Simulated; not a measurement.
# As2Fe2Li2, PBE: a self-consistent calculation at fixed positions

Program: an electronic-structure code (development build), plane waves with its own PAW datasets. The cell matches entry 4501852 of the Crystallography Open Database, at 0.971 times its volume per atom.

## Input

Lengths are in Å, energies in eV and positions fractional. Keys for the starting density, mixing and convergence are left out.

```yaml
crystal:
  lattice:
    - [3.730693, 0.0, 0.0]
    - [0.0, 3.730693, 0.0]
    - [0.0, 0.0, 6.252905]
  atoms:
    - { symbol: As, position: [0.25, 0.25, 0.23626] }
    - { symbol: As, position: [0.75, 0.75, 0.76374] }
    - { symbol: Fe, position: [0.75, 0.25, 0.0] }
    - { symbol: Fe, position: [0.25, 0.75, 0.0] }
    - { symbol: Li, position: [0.25, 0.25, 0.655] }
    - { symbol: Li, position: [0.75, 0.75, 0.345] }
kpoints:
  mp_grid: { grid: [5, 5, 3], shift: [0.0, 0.0, 0.5] }
magnetization:
  spin_polarized: false
scf:
  occupations: { method: fermi_dirac }
  lower_state_search: "off"
hamiltonian:
  pseudopotentials: { kind: paw }
  xc: pbe
basis:
  ecutwfc: 420
```

## Result

- Free energy: -19085.2195 eV per cell, -3180.8699 eV per atom (its zero depends on the PAW datasets)
- Energy extrapolated to zero smearing: -19085.1411 eV per cell
- Valence electrons: 68
- k-points at the start of the run: 12
- Spin: not polarised

Electrons near each atom are the smooth valence density's integral over a sphere (radii in Å: As 1.40, Fe 1.40, Li 1.40). The spheres may overlap, only waves up to 11 Å⁻¹ are summed, and the values aren't ionic charges.

| Atom | Electrons |
|---|---|
| As 1 | 14.40 |
| As 2 | 14.40 |
| Fe 3 | 16.04 |
| Fe 4 | 16.04 |
| Li 5 | 2.81 |
| Li 6 | 2.81 |

Long-wave Fourier components of the smooth valence density, as its integral over the cell times exp(-iG·r), in electrons:

| h k l | d, Å | Re | Im |
|---|---|---|---|
| 0 0 1 | 6.253 | 28.9 | 0.00 |
| 0 1 1 | 3.204 | -17.7 | 0.00 |
| 0 1 -1 | 3.204 | 17.7 | 0.00 |
| 1 0 1 | 3.204 | -17.7 | 0.00 |
| 1 0 -1 | 3.204 | 17.7 | 0.00 |
| 0 0 2 | 3.127 | 1.65 | 0.00 |
| 1 1 0 | 2.638 | -0.73 | 0.00 |
| 1 -1 0 | 2.638 | 0.73 | 0.00 |
| 1 1 1 | 2.430 | 20.3 | 0.00 |
| 1 1 -1 | 2.430 | 20.3 | 0.00 |
| 1 -1 1 | 2.430 | -20.3 | 0.00 |
| 1 -1 -1 | 2.430 | -20.3 | 0.00 |
| 0 1 2 | 2.396 | -5.89 | 0.00 |
| 0 1 -2 | 2.396 | 5.89 | 0.00 |

This state isn't known to be the ground state.
